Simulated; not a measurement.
# As2O8Sm2, PBE: a self-consistent calculation at fixed positions

Program: an electronic-structure code (development build), plane waves with its own PAW datasets. The cell is disordered. It was generated, and needn't be a real material.

## Input

Lengths are in Å, energies in eV and positions fractional. Keys for the starting density, mixing and convergence are left out.

```yaml
crystal:
  lattice:
    - [5.984154, -0.122681, -1.358887]
    - [0.056328, 5.846982, -0.529904]
    - [0.460925, 0.536149, 5.142798]
  atoms:
    - { symbol: As, position: [0.3205, 0.499191, 0.515774] }
    - { symbol: As, position: [0.240992, 0.174561, 0.107413] }
    - { symbol: O, position: [0.516609, 0.444375, 0.181164] }
    - { symbol: O, position: [0.570458, 0.838786, 0.164125] }
    - { symbol: O, position: [0.867708, 0.30088, 0.723151] }
    - { symbol: O, position: [0.851942, 0.091221, 0.013911] }
    - { symbol: O, position: [0.82371, 0.428014, 0.300468] }
    - { symbol: O, position: [0.680886, 0.562082, 0.669701] }
    - { symbol: O, position: [0.908718, 0.713852, 0.447742] }
    - { symbol: O, position: [0.928939, 0.018126, 0.569875] }
    - { symbol: Sm, position: [0.486027, 0.996598, 0.648664] }
    - { symbol: Sm, position: [0.075974, 0.6775, 0.974371] }
kpoints:
  mp_grid: { grid: [3, 3, 4], shift: [0.5, 0.5, 0.0] }
magnetization:
  spin_polarized: false
scf:
  occupations: { method: fermi_dirac }
  lower_state_search: "off"
hamiltonian:
  pseudopotentials: { kind: paw }
  xc: pbe
basis:
  ecutwfc: 420
```

## Result

- Free energy: -30711.3793 eV per cell, -2559.2816 eV per atom (its zero depends on the PAW datasets)
- Energy extrapolated to zero smearing: -30710.5451 eV per cell
- Valence electrons: 110
- k-points at the start of the run: 19
- Spin: not polarised

Electrons near each atom are the smooth valence density's integral over a sphere (radii in Å: As 1.40, O 0.95, Sm 1.40). The spheres may overlap, only waves up to 11 Å⁻¹ are summed, and the values aren't ionic charges.

| Atom | Electrons |
|---|---|
| As 1 | 13.74 |
| As 2 | 13.69 |
| O 3 | 5.30 |
| O 4 | 5.29 |
| O 5 | 5.23 |
| O 6 | 5.27 |
| O 7 | 5.21 |
| O 8 | 5.34 |
| O 9 | 5.28 |
| O 10 | 5.29 |
| Sm 11 | 13.48 |
| Sm 12 | 13.49 |

Long-wave Fourier components of the smooth valence density, as its integral over the cell times exp(-iG·r), in electrons:

| h k l | d, Å | Re | Im |
|---|---|---|---|
| 1 0 0 | 6.081 | -0.09 | -5.39 |
| 0 1 0 | 5.870 | -4.95 | -0.77 |
| 0 0 1 | 5.143 | -2.58 | 0.52 |
| 1 1 0 | 4.248 | -6.86 | 5.48 |
| 1 0 -1 | 4.218 | 17.3 | -6.45 |
| 1 -1 0 | 4.199 | 1.55 | 0.06 |
| 0 1 1 | 3.899 | 5.02 | 2.65 |
| 0 1 -1 | 3.839 | 12.0 | -9.26 |
| 1 0 1 | 3.689 | 5.52 | -5.72 |
| 1 -1 -1 | 3.433 | 1.75 | 6.22 |
| 1 1 -1 | 3.417 | -0.94 | -5.98 |
| 1 1 1 | 3.150 | -4.85 | -0.27 |
| 1 -1 1 | 3.098 | -5.43 | -20.8 |
| 2 0 0 | 3.041 | 1.79 | 12.7 |

This state isn't known to be the ground state.
